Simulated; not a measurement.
# F12CrHgPbNi, PBE +U: a self-consistent calculation at fixed positions

Program: an electronic-structure code (development build), plane waves with its own PAW datasets. The cell is a stack of two films. It was generated, and needn't be a real material.

## Input

Lengths are in Å, energies in eV and positions fractional. Keys for the starting density, mixing and convergence are left out.

```yaml
crystal:
  lattice:
    - [5.183334, -0.10386, -0.006722]
    - [0.112053, -5.684984, -0.026721]
    - [-0.011007, 0.040559, 8.342505]
  atoms:
    - { symbol: F, position: [0.402001, 0.673839, 0.242031] }
    - { symbol: F, position: [0.924186, 0.542219, 0.377491] }
    - { symbol: F, position: [0.928794, 0.798252, 0.105994] }
    - { symbol: F, position: [0.762548, 0.980461, 0.369249] }
    - { symbol: F, position: [0.233097, 0.107114, 0.230954] }
    - { symbol: F, position: [0.741756, 0.269895, 0.06555] }
    - { symbol: Cr, position: [0.086539, 0.819673, 0.301151], spin: 3.0 }
    - { symbol: Hg, position: [0.586526, 0.32881, 0.30181] }
    - { symbol: Pb, position: [0.787408, 0.040757, 0.793493] }
    - { symbol: Ni, position: [0.280367, 0.533182, 0.789438], spin: 2.0 }
    - { symbol: F, position: [0.598603, 0.349532, 0.725462] }
    - { symbol: F, position: [0.097027, 0.224547, 0.854811] }
    - { symbol: F, position: [0.144619, 0.493024, 0.571364] }
    - { symbol: F, position: [0.987054, 0.704976, 0.857372] }
    - { symbol: F, position: [0.458621, 0.827749, 0.736966] }
    - { symbol: F, position: [0.923882, 0.988143, 0.558134] }
kpoints:
  mp_grid: { grid: [4, 3, 2], shift: [0.0, 0.0, 0.5] }
magnetization:
  spin_polarized: true
scf:
  occupations: { method: fermi_dirac }
  lower_state_search: "off"
hamiltonian:
  pseudopotentials: { kind: paw }
  xc: pbe
  hubbard:
    projectors: all-electron-ortho-atomic
    sites:
      - { species: Cr, l: d, u_eff: 4.16 }
      - { species: Ni, l: d, u_eff: 5.5 }
basis:
  ecutwfc: 420
```

## Result

- Free energy: -44625.7880 eV per cell, -2789.1118 eV per atom (its zero depends on the PAW datasets)
- Energy extrapolated to zero smearing: -44625.7122 eV per cell
- Valence electrons: 150
- k-points at the start of the run: 12
- Spin: collinear
- Total spin moment of the cell: about 4.0 μB

Electrons near each atom are the smooth valence density's integral over a sphere (radii in Å: F 0.96, Cr 1.40, Hg 1.40, Pb 1.40, Ni 1.38). The spheres may overlap, only waves up to 11 Å⁻¹ are summed, and the values aren't ionic charges. The spin moments are the program's own, from other spheres that don't overlap.

| Atom | Electrons | Spin moment, μB |
|---|---|---|
| F 1 | 6.71 | -0.02 |
| F 2 | 6.65 | -0.18 |
| F 3 | 6.68 | -0.06 |
| F 4 | 6.67 | -0.19 |
| F 5 | 6.67 | -0.03 |
| F 6 | 6.61 | -0.01 |
| Cr 7 | 13.98 | 2.28 |
| Hg 8 | 18.36 | -0.04 |
| Pb 9 | 12.01 | 0.01 |
| Ni 10 | 17.50 | 1.64 |
| F 11 | 6.70 | 0.02 |
| F 12 | 6.70 | 0.02 |
| F 13 | 6.60 | -0.15 |
| F 14 | 6.70 | 0.02 |
| F 15 | 6.66 | 0.02 |
| F 16 | 6.66 | -0.12 |

Long-wave Fourier components of the smooth valence density, as its integral over the cell times exp(-iG·r), in electrons:

| h k l | d, Å | Re | Im |
|---|---|---|---|
| 0 0 1 | 8.342 | -4.82 | -1.98 |
| 0 1 0 | 5.681 | -6.33 | 0.79 |
| 1 0 0 | 5.180 | 12.6 | 2.66 |
| 0 1 -1 | 4.717 | 1.01 | 6.17 |
| 0 1 1 | 4.675 | 0.94 | -9.10 |
| 1 0 -1 | 4.405 | -9.50 | -3.22 |
| 1 0 1 | 4.396 | 10.7 | -0.15 |
| 0 0 2 | 4.171 | -55.4 | 27.2 |
| 1 1 0 | 3.906 | 33.2 | 41.2 |
| 1 -1 0 | 3.754 | -2.88 | 0.77 |
| 1 1 -1 | 3.549 | 8.10 | 4.13 |
| 1 1 1 | 3.526 | -7.87 | -14.1 |
| 1 -1 1 | 3.430 | -42.9 | -0.70 |
| 1 -1 -1 | 3.418 | 44.9 | 1.90 |

This state isn't known to be the ground state.
